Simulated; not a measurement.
# IrLuBa2O6, PBE +U with spin-orbit coupling: a self-consistent calculation at fixed positions

Program: an electronic-structure code (development build), plane waves with its own PAW datasets. The cell is a known structure type with other elements put in, at an estimated volume. It was generated, and needn't be a real material.

## Input

Lengths are in Å, energies in eV and positions fractional. Keys for the starting density, mixing and convergence are left out.

```yaml
crystal:
  lattice:
    - [0.0, 4.20276774, 4.20276774]
    - [4.20276774, 0.0, 4.20276774]
    - [4.20276774, 4.20276774, 0.0]
  atoms:
    - { symbol: Ir, position: [0.0, 0.0, 0.0] }
    - { symbol: Lu, position: [0.5, 0.5, 0.5] }
    - { symbol: Ba, position: [0.25, 0.25, 0.25] }
    - { symbol: Ba, position: [0.75, 0.75, 0.75] }
    - { symbol: O, position: [0.761732284, 0.238267716, 0.238267716] }
    - { symbol: O, position: [0.238267716, 0.761732284, 0.761732284] }
    - { symbol: O, position: [0.238267716, 0.761732284, 0.238267716] }
    - { symbol: O, position: [0.761732284, 0.238267716, 0.761732284] }
    - { symbol: O, position: [0.238267716, 0.238267716, 0.761732284] }
    - { symbol: O, position: [0.761732284, 0.761732284, 0.238267716] }
kpoints:
  mp_grid: { grid: [4, 4, 4], shift: [0.0, 0.0, 0.0] }
magnetization:
  noncollinear: true
  spin_orbit: true
scf:
  occupations: { method: fermi_dirac, width: 0.0179 }
hamiltonian:
  pseudopotentials: { kind: paw_fr }
  xc: pbe
  hubbard:
    projectors: all-electron-ortho-atomic
    sites: [{ species: Ir, l: d, u: 1.74, j: 0.32 }]
basis:
  ecutwfc: 420
```

## Result

- Free energy: -42037.8835 eV per cell, -4203.7883 eV per atom (its zero depends on the PAW datasets)
- Energy extrapolated to zero smearing: -42037.8829 eV per cell
- Valence electrons: 98
- k-points at the start of the run: 8
- Spin: spinor wavefunctions, with every site's spin moment under 0.01 μB

Electrons near each atom are the smooth valence density's integral over a sphere (radii in Å: Ir 1.40, Lu 1.40, Ba 1.40, O 0.95). The spheres may overlap, only waves up to 11 Å⁻¹ are summed, and the values aren't ionic charges.

| Atom | Electrons |
|---|---|
| Ir 1 | 16.37 |
| Lu 2 | 23.20 |
| Ba 3 | 7.36 |
| Ba 4 | 7.36 |
| O 5 | 5.67 |
| O 6 | 5.67 |
| O 7 | 5.67 |
| O 8 | 5.67 |
| O 9 | 5.67 |
| O 10 | 5.67 |

Eigenvalues of the Hubbard occupation matrices (spin and orbital together):

- Ir 1 5d: 0.47 0.47 0.47 0.47 0.51 0.51 0.98 0.98 0.98 0.98

Long-wave Fourier components of the smooth valence density, as its integral over the cell times exp(-iG·r), in electrons:

| h k l | d, Å | Re | Im |
|---|---|---|---|
| 0 0 1 | 4.853 | -5.32 | 0.00 |
| 0 1 0 | 4.853 | -5.32 | 0.00 |
| 1 0 0 | 4.853 | -5.32 | 0.00 |
| 1 1 1 | 4.853 | -5.32 | 0.00 |
| 0 1 1 | 4.203 | 32.1 | 0.00 |
| 1 0 1 | 4.203 | 32.1 | 0.00 |
| 1 1 0 | 4.203 | 32.1 | 0.00 |
| 0 1 -1 | 2.972 | 24.6 | 0.00 |
| 1 0 -1 | 2.972 | 24.6 | 0.00 |
| 1 1 2 | 2.972 | 24.6 | 0.00 |
| 1 2 1 | 2.972 | 24.6 | 0.00 |
| 1 -1 0 | 2.972 | 24.6 | 0.00 |
| 2 1 1 | 2.972 | 24.6 | 0.00 |
| 0 1 2 | 2.534 | -7.92 | 0.00 |

A later search on this cell and these settings reached a state 1.3 meV per atom lower, so the state above isn't the ground state.
